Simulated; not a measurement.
# Sn2Cu2Sr, PBE: a self-consistent calculation at fixed positions

Program: an electronic-structure code (development build), plane waves with its own PAW datasets. The cell is a known structure type with other elements put in, then strained and with its atoms displaced. It was generated, and needn't be a real material.

## Input

Lengths are in Å, energies in eV and positions fractional. Keys for the starting density, mixing and convergence are left out.

```yaml
crystal:
  lattice:
    - [0.019473, 4.444525, -0.01629]
    - [4.497816, 0.019473, 0.00631]
    - [2.251095, 2.251487, -5.317604]
  atoms:
    - { symbol: Sn, position: [0.370117, 0.380525, 0.239228] }
    - { symbol: Sn, position: [0.607347, 0.616899, 0.77449] }
    - { symbol: Cu, position: [0.748082, 0.227565, 0.475402] }
    - { symbol: Cu, position: [0.210834, 0.764648, 0.505549] }
    - { symbol: Sr, position: [0.018317, 0.020222, 0.979893] }
kpoints:
  mp_grid: { grid: [5, 4, 4], shift: [0.5, 0.0, 0.5] }
magnetization:
  spin_polarized: false
scf:
  occupations: { method: fermi_dirac }
  lower_state_search: "off"
hamiltonian:
  pseudopotentials: { kind: paw }
  xc: pbe
basis:
  ecutwfc: 420
```

## Result

- Free energy: -28843.6655 eV per cell, -5768.7331 eV per atom (its zero depends on the PAW datasets)
- Energy extrapolated to zero smearing: -28843.6343 eV per cell
- Valence electrons: 76
- k-points at the start of the run: 40
- Spin: not polarised

Electrons near each atom are the smooth valence density's integral over a sphere (radii in Å: Sn 1.40, Cu 1.40, Sr 1.40). The spheres may overlap, only waves up to 11 Å⁻¹ are summed, and the values aren't ionic charges.

| Atom | Electrons |
|---|---|
| Sn 1 | 12.61 |
| Sn 2 | 12.55 |
| Cu 3 | 18.53 |
| Cu 4 | 18.52 |
| Sr 5 | 8.08 |

Long-wave Fourier components of the smooth valence density, as its integral over the cell times exp(-iG·r), in electrons:

| h k l | d, Å | Re | Im |
|---|---|---|---|
| 0 0 1 | 5.312 | -24.5 | -1.23 |
| 0 1 0 | 4.146 | -5.06 | -0.83 |
| 0 1 1 | 4.138 | -16.0 | -0.05 |
| 1 0 1 | 4.111 | -9.86 | -0.50 |
| 1 0 0 | 4.089 | -4.93 | -1.29 |
| 1 1 1 | 3.175 | -7.11 | -6.27 |
| 1 -1 0 | 3.148 | -6.99 | -1.91 |
| 0 1 -1 | 2.786 | 12.4 | -0.58 |
| 1 0 2 | 2.780 | 10.8 | -0.07 |
| 0 1 2 | 2.779 | 21.2 | 1.07 |
| 1 0 -1 | 2.760 | 7.01 | -0.40 |
| 1 1 2 | 2.729 | 32.4 | 7.41 |
| 1 1 0 | 2.722 | 32.6 | 3.39 |
| 1 -1 1 | 2.717 | 32.8 | 5.09 |

This state isn't known to be the ground state.
